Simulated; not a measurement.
# KCsCl6Re, r2SCAN +U: a self-consistent calculation at fixed positions

Program: an electronic-structure code (development build), plane waves with its own PAW datasets. The cell is a crystal's, with a point defect. It was generated, and needn't be a real material.

## Input

Lengths are in Å, energies in eV and positions fractional. Keys for the starting density, mixing and convergence are left out.

```yaml
crystal:
  lattice:
    - [0.090897, 4.814719, 4.884658]
    - [5.355492, -0.271479, 5.247034]
    - [5.138443, 4.960046, -0.05443]
  atoms:
    - { symbol: K, position: [0.276288, 0.241486, 0.245129], spin: 0.0 }
    - { symbol: Cs, position: [0.752675, 0.760777, 0.756907], spin: 0.0 }
    - { symbol: Cl, position: [0.783761, 0.245471, 0.227682], spin: 0.0 }
    - { symbol: Cl, position: [0.234256, 0.771661, 0.20975], spin: 0.0 }
    - { symbol: Cl, position: [0.230453, 0.787891, 0.781589], spin: 0.0 }
    - { symbol: Cl, position: [0.798086, 0.211738, 0.749038], spin: 0.0 }
    - { symbol: Cl, position: [0.231068, 0.225407, 0.761998], spin: 0.0 }
    - { symbol: Cl, position: [0.764889, 0.765142, 0.267683], spin: 0.0 }
    - { symbol: Re, position: [0.024393, 0.005145, 0.988309], spin: 2.0 }
kpoints:
  mp_grid: { grid: [3, 3, 3], shift: [0.0, 0.5, 0.5] }
magnetization:
  spin_polarized: true
scf:
  occupations: { method: methfessel_paxton, width: 0.0288 }
  lower_state_search: "off"
hamiltonian:
  pseudopotentials: { kind: paw }
  xc: r2scan
  hubbard:
    projectors: all-electron-ortho-atomic
    sites: [{ species: Re, l: d, u_eff: 0.83 }]
basis:
  ecutwfc: 500
```

## Result

- Free energy: -24623.0740 eV per cell, -2735.8971 eV per atom (its zero depends on the PAW datasets)
- Energy extrapolated to zero smearing: -24623.0740 eV per cell
- Valence electrons: 75
- k-points at the start of the run: 14
- Spin: collinear
- Total spin moment of the cell: about 3.0 μB

Electrons near each atom are the smooth valence density's integral over a sphere (radii in Å: K 1.40, Cs 1.40, Cl 1.28, Re 1.40). The spheres may overlap, only waves up to 11 Å⁻¹ are summed, and the values aren't ionic charges. The spin moments are the program's own, from other spheres that don't overlap.

| Atom | Electrons | Spin moment, μB |
|---|---|---|
| K 1 | 7.77 | 0.00 |
| Cs 2 | 6.69 | 0.01 |
| Cl 3 | 6.23 | 0.03 |
| Cl 4 | 6.40 | 0.09 |
| Cl 5 | 6.38 | 0.06 |
| Cl 6 | 6.30 | 0.05 |
| Cl 7 | 6.39 | 0.08 |
| Cl 8 | 6.23 | 0.01 |
| Re 9 | 13.88 | 1.59 |

Eigenvalues of the Hubbard occupation matrices (spin up; spin down):

- Re 9 5d: 0.46 0.47 0.98 0.98 0.98; 0.21 0.22 0.23 0.41 0.42

Long-wave Fourier components of the smooth valence density, as its integral over the cell times exp(-iG·r), in electrons:

| h k l | d, Å | Re | Im |
|---|---|---|---|
| 0 1 0 | 6.222 | 18.8 | -1.18 |
| 0 0 1 | 5.887 | 16.1 | 0.10 |
| 1 1 1 | 5.789 | 18.0 | -0.72 |
| 1 0 0 | 5.657 | 16.5 | -2.77 |
| 0 1 1 | 5.194 | 10.4 | 3.31 |
| 1 1 0 | 5.074 | 9.99 | -3.59 |
| 1 0 1 | 5.010 | 10.4 | -1.65 |
| 1 2 1 | 3.740 | 11.9 | 1.39 |
| 0 1 -1 | 3.719 | 11.3 | -2.14 |
| 1 -1 0 | 3.644 | 11.7 | -1.65 |
| 1 1 2 | 3.568 | 11.1 | -2.58 |
| 1 0 -1 | 3.528 | 10.4 | -5.89 |
| 2 1 1 | 3.428 | 10.4 | -5.71 |
| 0 2 1 | 3.211 | 8.06 | 3.24 |

This state isn't known to be the ground state.
